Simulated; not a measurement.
# H2O2MgC2TiS2Li, r2SCAN: a self-consistent calculation at fixed positions

Program: an electronic-structure code (development build), plane waves with its own PAW datasets. The cell is a stack of two films. It was generated, and needn't be a real material.

## Input

Lengths are in Å, energies in eV and positions fractional. Keys for the starting density, mixing and convergence are left out.

```yaml
crystal:
  lattice:
    - [17.551027, -0.054374, 0.029077]
    - [-0.075281, 3.140866, -0.025734]
    - [0.009129, -0.045171, 5.527417]
  atoms:
    - { symbol: H, position: [0.063462, 0.830773, 0.552993] }
    - { symbol: O, position: [0.028217, 0.791691, 0.580348] }
    - { symbol: Mg, position: [0.980667, 0.78146, 0.177305] }
    - { symbol: O, position: [0.946853, 0.247079, 0.411173] }
    - { symbol: H, position: [0.912443, 0.261525, 0.436547] }
    - { symbol: C, position: [0.827583, 0.697135, 0.274069] }
    - { symbol: C, position: [0.826349, 0.192968, 0.064803] }
    - { symbol: Ti, position: [0.914481, 0.962048, 0.752857], spin: 1.0 }
    - { symbol: S, position: [0.162895, 0.960428, 0.886596] }
    - { symbol: S, position: [0.662511, 0.467918, 0.816985] }
    - { symbol: Li, position: [0.416526, 0.968114, 0.749354] }
kpoints:
  mp_grid: { grid: [1, 6, 3], shift: [0.5, 0.5, 0.0] }
magnetization:
  spin_polarized: true
scf:
  occupations: { method: gaussian, width: 0.1406 }
hamiltonian:
  pseudopotentials: { kind: paw }
  xc: r2scan
basis:
  ecutwfc: 500
```

## Result

- Free energy: -8092.0877 eV per cell, -735.6443 eV per atom (its zero depends on the PAW datasets)
- Energy extrapolated to zero smearing: -8092.0684 eV per cell
- Valence electrons: 59
- k-points at the start of the run: 9
- Spin: collinear
- Total spin moment of the cell: about 3.2 μB

Electrons near each atom are the smooth valence density's integral over a sphere (radii in Å: H 0.66, O 0.95, Mg 1.40, C 1.06, Ti 1.40, S 1.32, Li 1.40). The spheres may overlap, only waves up to 11 Å⁻¹ are summed, and the values aren't ionic charges. The spin moments are the program's own, from other spheres that don't overlap.

| Atom | Electrons | Spin moment, μB |
|---|---|---|
| H 1 | 2.35 | 0.00 |
| O 2 | 6.15 | 0.01 |
| Mg 3 | 8.96 | 0.03 |
| O 4 | 6.27 | 0.01 |
| H 5 | 2.51 | 0.00 |
| C 6 | 3.17 | 0.21 |
| C 7 | 3.23 | -0.33 |
| Ti 8 | 10.57 | 0.96 |
| S 9 | 4.80 | 0.60 |
| S 10 | 4.74 | 0.90 |
| Li 11 | 2.20 | -0.23 |

Long-wave Fourier components of the smooth valence density, as its integral over the cell times exp(-iG·r), in electrons:

| h k l | d, Å | Re | Im |
|---|---|---|---|
| 1 0 0 | 17.545 | 34.3 | 13.8 |
| 2 0 0 | 8.772 | 17.4 | 12.1 |
| 3 0 0 | 5.848 | 9.10 | 12.2 |
| 0 0 1 | 5.527 | 0.83 | 6.96 |
| 1 0 1 | 5.276 | -2.86 | -3.26 |
| 1 0 -1 | 5.267 | -6.67 | 4.62 |
| 2 0 1 | 4.682 | -4.51 | -4.62 |
| 2 0 -1 | 4.670 | -13.3 | -0.73 |
| 4 0 0 | 4.386 | -0.73 | 15.7 |
| 3 0 1 | 4.023 | -7.44 | -1.37 |
| 3 0 -1 | 4.011 | -6.53 | 0.94 |
| 5 0 0 | 3.509 | 5.92 | 3.86 |
| 4 0 1 | 3.441 | -12.0 | -9.54 |
| 4 0 -1 | 3.431 | 3.44 | 12.7 |

This state isn't known to be the ground state.
